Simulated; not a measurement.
# O6NiSr2Mo, revPBE with spin-orbit coupling: a self-consistent calculation at fixed positions

Program: an electronic-structure code (development build), plane waves with its own PAW datasets. The cell is strained, with displaced atoms. It was generated, and needn't be a real material.

## Input

Lengths are in Å, energies in eV and positions fractional. Keys for the starting density, mixing and convergence are left out.

```yaml
crystal:
  lattice:
    - [0.005553, 3.872536, 3.905648]
    - [4.016353, -0.101151, 4.012353]
    - [4.107264, 4.070151, -0.192062]
  atoms:
    - { symbol: O, position: [0.742093, 0.247991, 0.257547] }
    - { symbol: O, position: [0.244899, 0.753434, 0.26001] }
    - { symbol: O, position: [0.262638, 0.752073, 0.73467] }
    - { symbol: O, position: [0.755983, 0.240065, 0.754425] }
    - { symbol: O, position: [0.226968, 0.25285, 0.756951] }
    - { symbol: O, position: [0.746902, 0.766297, 0.233508] }
    - { symbol: Ni, position: [0.506109, 0.498873, 0.497636] }
    - { symbol: Sr, position: [0.262359, 0.236259, 0.271075] }
    - { symbol: Sr, position: [0.765049, 0.754891, 0.745718] }
    - { symbol: Mo, position: [0.004628, 0.008969, 0.004459] }
kpoints:
  mp_grid: { grid: [4, 4, 4], shift: [0.0, 0.5, 0.5] }
magnetization:
  noncollinear: true
  spin_orbit: true
scf:
  occupations: { method: fermi_dirac }
hamiltonian:
  pseudopotentials: { kind: paw_fr }
  xc: revpbe
basis:
  ecutwfc: 420
```

## Result

- Free energy: -21322.9643 eV per cell, -2132.2964 eV per atom (its zero depends on the PAW datasets)
- Energy extrapolated to zero smearing: -21322.8925 eV per cell
- Valence electrons: 88
- k-points at the start of the run: 32
- Spin: spinor wavefunctions, with every site's spin moment under 0.01 μB

Electrons near each atom are the smooth valence density's integral over a sphere (radii in Å: O 0.95, Ni 1.38, Sr 1.40, Mo 1.40). The spheres may overlap, only waves up to 11 Å⁻¹ are summed, and the values aren't ionic charges.

| Atom | Electrons |
|---|---|
| O 1 | 5.67 |
| O 2 | 5.66 |
| O 3 | 5.63 |
| O 4 | 5.65 |
| O 5 | 5.69 |
| O 6 | 5.64 |
| Ni 7 | 17.83 |
| Sr 8 | 7.98 |
| Sr 9 | 7.98 |
| Mo 10 | 13.10 |

Long-wave Fourier components of the smooth valence density, as its integral over the cell times exp(-iG·r), in electrons:

| h k l | d, Å | Re | Im |
|---|---|---|---|
| 0 0 1 | 4.855 | -6.51 | -0.44 |
| 0 1 0 | 4.713 | -3.41 | -0.64 |
| 1 1 1 | 4.557 | -5.09 | -0.80 |
| 1 0 0 | 4.548 | -4.86 | 0.38 |
| 0 1 1 | 4.058 | 22.6 | -1.00 |
| 1 1 0 | 4.046 | 22.7 | -0.76 |
| 1 0 1 | 4.013 | 22.7 | 2.59 |
| 0 1 -1 | 2.960 | 20.9 | 0.41 |
| 1 0 -1 | 2.894 | 20.6 | -0.74 |
| 1 1 2 | 2.886 | 20.2 | -1.43 |
| 1 2 1 | 2.837 | 20.0 | -2.11 |
| 1 -1 0 | 2.821 | 19.9 | 0.17 |
| 2 1 1 | 2.750 | 19.4 | -4.24 |
| 1 1 -1 | 2.509 | -7.77 | 0.25 |

A later search on this cell and these settings reached a state 49 meV per atom lower, so the state above isn't the ground state.
